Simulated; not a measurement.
# O3CrCe, a composed functional: a self-consistent calculation at fixed positions

Program: an electronic-structure code (development build), plane waves with its own PAW datasets. The cell is strained, with displaced atoms. It was generated, and needn't be a real material.

## Input

Lengths are in Å, energies in eV and positions fractional. Keys for the starting density, mixing and convergence are left out.

```yaml
crystal:
  lattice:
    - [3.737898, 0.061886, -0.092075]
    - [0.061886, 3.834771, -0.143998]
    - [-0.092075, -0.143998, 4.028332]
  atoms:
    - { symbol: O, position: [0.484615, 0.501851, 0.007801] }
    - { symbol: O, position: [0.962651, 0.478835, 0.487895] }
    - { symbol: O, position: [0.510722, 0.977503, 0.483463] }
    - { symbol: Cr, position: [0.475451, 0.491353, 0.488532], spin: 3.0 }
    - { symbol: Ce, position: [0.985259, 0.987741, 0.012681], spin: 1.0 }
kpoints:
  mp_grid: { grid: [5, 5, 5], shift: [0, 0, 0] }
magnetization:
  spin_polarized: true
scf:
  occupations: { method: fermi_dirac, width: 0.1113 }
hamiltonian:
  pseudopotentials: { kind: paw }
  xc:
    exchange: pbe
    correlation: pbe
    exx: [{ coeff: 0.168, omega: 1.194 }, { coeff: 0.094 }]
basis:
  ecutwfc: 420
```

## Result

- Free energy: -11662.1416 eV per cell, -2332.4283 eV per atom (its zero depends on the PAW datasets)
- Energy extrapolated to zero smearing: -11662.1415 eV per cell
- Valence electrons: 44
- k-points at the start of the run: 63
- Spin: collinear
- Total spin moment of the cell: about 4.0 μB

Electrons near each atom are the smooth valence density's integral over a sphere (radii in Å: O 0.95, Cr 1.40, Ce 1.40). The spheres may overlap, only waves up to 11 Å⁻¹ are summed, and the values aren't ionic charges. The spin moments are the program's own, from other spheres that don't overlap.

| Atom | Electrons | Spin moment, μB |
|---|---|---|
| O 1 | 5.73 | 0.01 |
| O 2 | 5.82 | 0.05 |
| O 3 | 5.78 | 0.03 |
| Cr 4 | 14.70 | 2.19 |
| Ce 5 | 9.20 | 0.99 |

Long-wave Fourier components of the smooth valence density, as the integral over the cell of the density times exp(-iG·r), in electrons:

| h k l | d, Å | Re | Im |
|---|---|---|---|
| 0 0 1 | 4.017 | -9.30 | -2.53 |
| 0 1 0 | 3.826 | -9.34 | 0.02 |
| 1 0 0 | 3.733 | -9.32 | 0.00 |
| 0 1 -1 | 2.876 | 8.84 | 0.44 |
| 1 0 -1 | 2.799 | 8.55 | -0.62 |
| 1 1 0 | 2.713 | 8.30 | 0.97 |
| 0 1 1 | 2.676 | 8.10 | 1.18 |
| 1 0 1 | 2.674 | 8.10 | 0.65 |
| 1 -1 0 | 2.633 | 7.97 | 1.80 |
| 1 1 -1 | 2.342 | 5.90 | 1.08 |
| 1 -1 1 | 2.220 | 5.42 | -0.96 |
| 1 -1 -1 | 2.185 | 4.99 | -0.42 |
| 1 1 1 | 2.165 | 4.95 | 0.37 |
| 0 0 2 | 2.008 | 17.2 | 1.50 |

This state isn't known to be the ground state. A hybrid can settle in a wrong state on a partly filled d or f shell, so these values are doubtful.
